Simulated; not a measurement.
# MgLa, PBE with spin-orbit coupling: a self-consistent calculation at fixed positions

Program: an electronic-structure code (development build), plane waves with its own PAW datasets. The cell matches entry 1523871 of the Crystallography Open Database, at 1.027 times its volume per atom.

## Input

Lengths are in Å, energies in eV and positions fractional. Keys for the starting density, mixing and convergence are left out.

```yaml
crystal:
  lattice:
    - [4.005923, 0.0, 0.0]
    - [0.0, 4.005923, 0.0]
    - [0.0, 0.0, 4.005923]
  atoms:
    - { symbol: Mg, position: [0.0, 0.0, 0.0] }
    - { symbol: La, position: [0.5, 0.5, 0.5] }
kpoints:
  mp_grid: { grid: [5, 5, 5], shift: [0.5, 0.5, 0.5] }
magnetization:
  noncollinear: true
  spin_orbit: true
scf:
  occupations: { method: fermi_dirac }
hamiltonian:
  pseudopotentials: { kind: paw_fr }
  xc: pbe
basis:
  ecutwfc: 420
```

## Result

- Free energy: -8179.5031 eV per cell, -4089.7516 eV per atom (its zero depends on the PAW datasets)
- Energy extrapolated to zero smearing: -8179.4553 eV per cell
- Valence electrons: 21
- k-points at the start of the run: 10
- Spin: spinor wavefunctions, with every site's spin moment under 0.01 μB

Electrons near each atom are the smooth valence density's integral over a sphere (radii in Å: Mg 1.40, La 1.40). The spheres may overlap, only waves up to 11 Å⁻¹ are summed, and the values aren't ionic charges.

| Atom | Electrons |
|---|---|
| Mg 1 | 8.88 |
| La 2 | 8.17 |

Long-wave Fourier components of the smooth valence density, as its integral over the cell times exp(-iG·r), in electrons:

| h k l | d, Å | Re | Im |
|---|---|---|---|
| 0 0 1 | 4.006 | 2.08 | 0.00 |
| 0 1 0 | 4.006 | 2.08 | 0.00 |
| 1 0 0 | 4.006 | 2.08 | 0.00 |
| 0 1 1 | 2.833 | 10.4 | 0.00 |
| 0 1 -1 | 2.833 | 10.4 | 0.00 |
| 1 0 1 | 2.833 | 10.4 | 0.00 |
| 1 0 -1 | 2.833 | 10.4 | 0.00 |
| 1 1 0 | 2.833 | 10.4 | 0.00 |
| 1 -1 0 | 2.833 | 10.4 | 0.00 |
| 1 1 1 | 2.313 | 3.87 | 0.00 |
| 1 1 -1 | 2.313 | 3.87 | 0.00 |
| 1 -1 1 | 2.313 | 3.87 | 0.00 |
| 1 -1 -1 | 2.313 | 3.87 | 0.00 |
| 0 0 2 | 2.003 | 7.27 | 0.00 |

This state isn't known to be the ground state.
